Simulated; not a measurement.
# TbAl2Ge2, r2SCAN: a self-consistent calculation at fixed positions

Program: an electronic-structure code (development build), plane waves with its own PAW datasets. The cell is strained, with displaced atoms. It was generated, and needn't be a real material.

## Input

Lengths are in Å, energies in eV and positions fractional. Keys for the starting density, mixing and convergence are left out.

```yaml
crystal:
  lattice:
    - [4.198529, 0.033115, 0.003482]
    - [-2.070586, 3.675834, 0.052908]
    - [0.005473, 0.09918, 6.590347]
  atoms:
    - { symbol: Tb, position: [0.99287, 0.996373, 0.991451] }
    - { symbol: Al, position: [0.336267, 0.672421, 0.640446] }
    - { symbol: Al, position: [0.648945, 0.326705, 0.358432] }
    - { symbol: Ge, position: [0.325639, 0.674305, 0.260239] }
    - { symbol: Ge, position: [0.673443, 0.333867, 0.737805] }
kpoints:
  mp_grid: { grid: [5, 5, 3], shift: [0.0, 0.5, 0.5] }
magnetization:
  spin_polarized: false
scf:
  occupations: { method: fermi_dirac, width: 0.0106 }
  lower_state_search: standard
hamiltonian:
  pseudopotentials: { kind: paw }
  xc: r2scan
basis:
  ecutwfc: 500
```

## Result

- Free energy: -19640.3322 eV per cell, -3928.0664 eV per atom (its zero depends on the PAW datasets)
- Energy extrapolated to zero smearing: -19640.3308 eV per cell
- Valence electrons: 53
- k-points at the start of the run: 38
- Spin: not polarised

Electrons near each atom are the smooth valence density's integral over a sphere (radii in Å: Tb 1.40, Al 1.40, Ge 1.40). The spheres may overlap, only waves up to 11 Å⁻¹ are summed, and the values aren't ionic charges.

| Atom | Electrons |
|---|---|
| Tb 1 | 16.79 |
| Al 2 | 2.23 |
| Al 3 | 2.21 |
| Ge 4 | 13.32 |
| Ge 5 | 13.35 |

Long-wave Fourier components of the smooth valence density, as the integral over the cell of the density times exp(-iG·r), in electrons:

| h k l | d, Å | Re | Im |
|---|---|---|---|
| 0 0 1 | 6.588 | 12.2 | 0.88 |
| 0 1 0 | 3.691 | 1.96 | 0.58 |
| 1 0 0 | 3.674 | 2.22 | 0.52 |
| 1 -1 0 | 3.625 | 0.28 | -0.09 |
| 0 0 2 | 3.294 | -8.29 | 1.09 |
| 0 1 1 | 3.262 | 30.4 | 0.58 |
| 1 0 1 | 3.231 | -3.92 | 1.12 |
| 1 -1 -1 | 3.194 | -2.62 | -0.69 |
| 1 0 -1 | 3.187 | 30.3 | -0.19 |
| 0 1 -1 | 3.180 | -3.69 | 0.17 |
| 1 -1 1 | 3.158 | 28.9 | 1.49 |
| 0 1 2 | 2.495 | 16.1 | 1.21 |
| 1 0 2 | 2.472 | 19.5 | 1.63 |
| 1 -1 -2 | 2.454 | 21.0 | -0.65 |

This state isn't known to be the ground state. Spin polarisation was switched off, and a magnetic state may lie much lower.
